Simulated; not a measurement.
# BaMg4Ge3, PBE: a self-consistent calculation at fixed positions

Program: an electronic-structure code (development build), plane waves with its own PAW datasets. The cell is strained, with displaced atoms. It was generated, and needn't be a real material.

## Input

Lengths are in Å, energies in eV and positions fractional. Keys for the starting density, mixing and convergence are left out.

```yaml
crystal:
  lattice:
    - [4.620226, -0.064846, -0.06747]
    - [-0.064846, 4.637973, -0.130382]
    - [-0.127354, -0.246103, 8.709538]
  atoms:
    - { symbol: Ba, position: [0.992032, 0.980017, 0.011991] }
    - { symbol: Mg, position: [0.955276, 0.504479, 0.313634] }
    - { symbol: Mg, position: [0.553773, 0.961874, 0.28836] }
    - { symbol: Mg, position: [0.995174, 0.516356, 0.713471] }
    - { symbol: Mg, position: [0.483182, 0.962567, 0.676947] }
    - { symbol: Ge, position: [0.992428, 0.020833, 0.469863] }
    - { symbol: Ge, position: [0.502325, 0.521464, 0.160736] }
    - { symbol: Ge, position: [0.531861, 0.532801, 0.837708] }
kpoints:
  mp_grid: { grid: [4, 4, 2], shift: [0.5, 0.5, 0.0] }
magnetization:
  spin_polarized: false
scf:
  occupations: { method: fermi_dirac }
  lower_state_search: "off"
hamiltonian:
  pseudopotentials: { kind: paw }
  xc: pbe
basis:
  ecutwfc: 420
```

## Result

- Free energy: -26530.9948 eV per cell, -3316.3743 eV per atom (its zero depends on the PAW datasets)
- Energy extrapolated to zero smearing: -26530.9844 eV per cell
- Valence electrons: 92
- k-points at the start of the run: 16
- Spin: not polarised

Electrons near each atom are the smooth valence density's integral over a sphere (radii in Å: Ba 1.40, Mg 1.40, Ge 1.40). The spheres may overlap, only waves up to 11 Å⁻¹ are summed, and the values aren't ionic charges.

| Atom | Electrons |
|---|---|
| Ba 1 | 7.43 |
| Mg 2 | 9.10 |
| Mg 3 | 9.22 |
| Mg 4 | 9.01 |
| Mg 5 | 8.93 |
| Ge 6 | 12.97 |
| Ge 7 | 13.08 |
| Ge 8 | 13.03 |

Long-wave Fourier components of the smooth valence density, as the integral over the cell of the density times exp(-iG·r), in electrons:

| h k l | d, Å | Re | Im |
|---|---|---|---|
| 0 0 1 | 8.696 | -2.74 | -3.32 |
| 0 1 0 | 4.631 | -5.97 | 8.26 |
| 1 0 0 | 4.617 | -5.38 | 7.87 |
| 0 0 2 | 4.348 | -19.1 | 2.87 |
| 0 1 -1 | 4.188 | -16.7 | 6.11 |
| 1 0 -1 | 4.130 | -20.7 | 1.37 |
| 1 0 1 | 4.028 | -13.6 | -1.69 |
| 0 1 1 | 3.994 | -19.1 | -0.80 |
| 1 -1 0 | 3.319 | 6.72 | 4.58 |
| 0 1 -2 | 3.264 | 22.6 | -4.73 |
| 1 1 0 | 3.223 | 4.55 | -8.69 |
| 1 0 -2 | 3.215 | 26.1 | -11.5 |
| 1 -1 1 | 3.120 | 16.5 | -4.80 |
| 1 0 2 | 3.119 | 15.8 | 4.08 |

This state isn't known to be the ground state.
